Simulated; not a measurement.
# SeBi2Te2, a composed functional: a self-consistent calculation at fixed positions

Program: an electronic-structure code (development build), plane waves with its own PAW datasets. The cell is a known structure type with other elements put in, then strained and with its atoms displaced. It was generated, and needn't be a real material.

## Input

Lengths are in Å, energies in eV and positions fractional. Keys for the starting density, mixing and convergence are left out.

```yaml
crystal:
  lattice:
    - [0.912477, -4.219991, -0.012249]
    - [0.912944, -2.023932, -3.715956]
    - [9.43471, 4.206834, 0.003123]
  atoms:
    - { symbol: Se, position: [0.009337, 0.971549, 0.004357] }
    - { symbol: Bi, position: [0.81532, 0.548035, 0.16224] }
    - { symbol: Bi, position: [0.290151, 0.342983, 0.826012] }
    - { symbol: Te, position: [0.516827, 0.305727, 0.362811] }
    - { symbol: Te, position: [0.426833, 0.722884, 0.649314] }
kpoints:
  mp_grid: { grid: [5, 5, 2], shift: [0.0, 0.0, 0.0] }
magnetization:
  spin_polarized: false
scf:
  occupations: { method: fermi_dirac, width: 0.12 }
  lower_state_search: "off"
hamiltonian:
  pseudopotentials: { kind: paw }
  xc: { exchange: { slater: 0.45, rpbe: 0.55 }, correlation: pbesol }
basis:
  ecutwfc: 420
```

## Result

- Free energy: -43697.8569 eV per cell, -8739.5714 eV per atom (its zero depends on the PAW datasets)
- Energy extrapolated to zero smearing: -43697.8403 eV per cell
- Valence electrons: 78
- k-points at the start of the run: 26
- Spin: not polarised

Electrons near each atom are the smooth valence density's integral over a sphere (radii in Å: Se 1.40, Bi 1.40, Te 1.40). The spheres may overlap, only waves up to 11 Å⁻¹ are summed, and the values aren't ionic charges.

| Atom | Electrons |
|---|---|
| Se 1 | 14.99 |
| Bi 2 | 12.70 |
| Bi 3 | 12.74 |
| Te 4 | 14.01 |
| Te 5 | 14.05 |

Long-wave Fourier components of the smooth valence density, as its integral over the cell times exp(-iG·r), in electrons:

| h k l | d, Å | Re | Im |
|---|---|---|---|
| 0 0 1 | 10.032 | 10.3 | 0.78 |
| 0 0 2 | 5.016 | -4.00 | -1.11 |
| 1 1 0 | 3.722 | 10.9 | 2.31 |
| 0 1 0 | 3.710 | -7.89 | -2.37 |
| 1 0 -1 | 3.700 | 5.66 | 6.99 |
| 1 1 -1 | 3.635 | -3.32 | -1.06 |
| 0 1 1 | 3.630 | 1.40 | 4.32 |
| 1 0 0 | 3.621 | -6.98 | -4.84 |
| 1 1 1 | 3.360 | 1.72 | 0.60 |
| 0 1 -1 | 3.346 | 14.8 | -3.43 |
| 0 0 3 | 3.344 | 12.7 | -5.01 |
| 1 0 -2 | 3.338 | 7.01 | 8.64 |
| 0 1 2 | 3.178 | 44.7 | 4.38 |
| 1 1 -2 | 3.177 | 41.2 | 3.27 |

This state isn't known to be the ground state.
